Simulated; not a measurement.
# P3Ag3Ca3, PBE: a self-consistent calculation at fixed positions

Program: an electronic-structure code (development build), plane waves with its own PAW datasets. The cell is strained, with displaced atoms. It was generated, and needn't be a real material.

## Input

Lengths are in Å, energies in eV and positions fractional. Keys for the starting density, mixing and convergence are left out.

```yaml
crystal:
  lattice:
    - [7.00481, 0.083231, 0.043842]
    - [-3.430325, 6.094399, 0.044051]
    - [0.025975, 0.045134, 4.095621]
  atoms:
    - { symbol: P, position: [0.335464, 0.670637, 0.978233] }
    - { symbol: P, position: [0.689288, 0.348541, 0.016175] }
    - { symbol: Ag, position: [0.242268, 0.954158, 0.989932] }
    - { symbol: Ag, position: [0.756691, 0.739761, 0.022902] }
    - { symbol: Ag, position: [0.017525, 0.268762, 0.986057] }
    - { symbol: Ca, position: [0.57706, 0.036211, 0.555354] }
    - { symbol: Ca, position: [0.4109, 0.404756, 0.484106] }
    - { symbol: Ca, position: [0.007198, 0.608981, 0.508906] }
    - { symbol: P, position: [0.003101, 0.991165, 0.507821] }
kpoints:
  mp_grid: { grid: [3, 3, 5], shift: [0.0, 0.0, 0.0] }
magnetization:
  spin_polarized: false
scf:
  occupations: { method: methfessel_paxton, width: 0.1635 }
  lower_state_search: "off"
hamiltonian:
  pseudopotentials: { kind: paw }
  xc: pbe
basis:
  ecutwfc: 420
```

## Result

- Free energy: -30495.3272 eV per cell, -3388.3697 eV per atom (its zero depends on the PAW datasets)
- Energy extrapolated to zero smearing: -30495.3275 eV per cell
- Valence electrons: 102
- k-points at the start of the run: 23
- Spin: not polarised

Electrons near each atom are the smooth valence density's integral over a sphere (radii in Å: P 1.39, Ag 1.40, Ca 1.40). The spheres may overlap, only waves up to 11 Å⁻¹ are summed, and the values aren't ionic charges.

| Atom | Electrons |
|---|---|
| P 1 | 4.64 |
| P 2 | 4.61 |
| Ag 3 | 18.25 |
| Ag 4 | 18.13 |
| Ag 5 | 18.10 |
| Ca 6 | 8.57 |
| Ca 7 | 8.52 |
| Ca 8 | 8.63 |
| P 9 | 4.50 |

Long-wave Fourier components of the smooth valence density, as the integral over the cell of the density times exp(-iG·r), in electrons:

| h k l | d, Å | Re | Im |
|---|---|---|---|
| 1 0 0 | 6.144 | 12.8 | -2.59 |
| 0 1 0 | 6.134 | 7.70 | 4.12 |
| 1 -1 0 | 6.021 | 6.05 | -4.73 |
| 0 0 1 | 4.095 | 27.4 | 2.47 |
| 1 1 0 | 3.568 | -12.2 | -13.6 |
| 2 -1 0 | 3.502 | -8.92 | 18.6 |
| 1 -2 0 | 3.496 | -25.8 | -17.5 |
| 1 0 1 | 3.442 | 16.8 | -0.33 |
| 0 1 1 | 3.440 | 12.4 | 7.99 |
| 1 -1 -1 | 3.386 | 11.2 | 6.64 |
| 1 -1 1 | 3.386 | 8.45 | -3.47 |
| 1 0 -1 | 3.374 | 12.4 | -0.71 |
| 0 1 -1 | 3.372 | 7.76 | 1.46 |
| 2 0 0 | 3.072 | -2.00 | -2.81 |

This state isn't known to be the ground state.
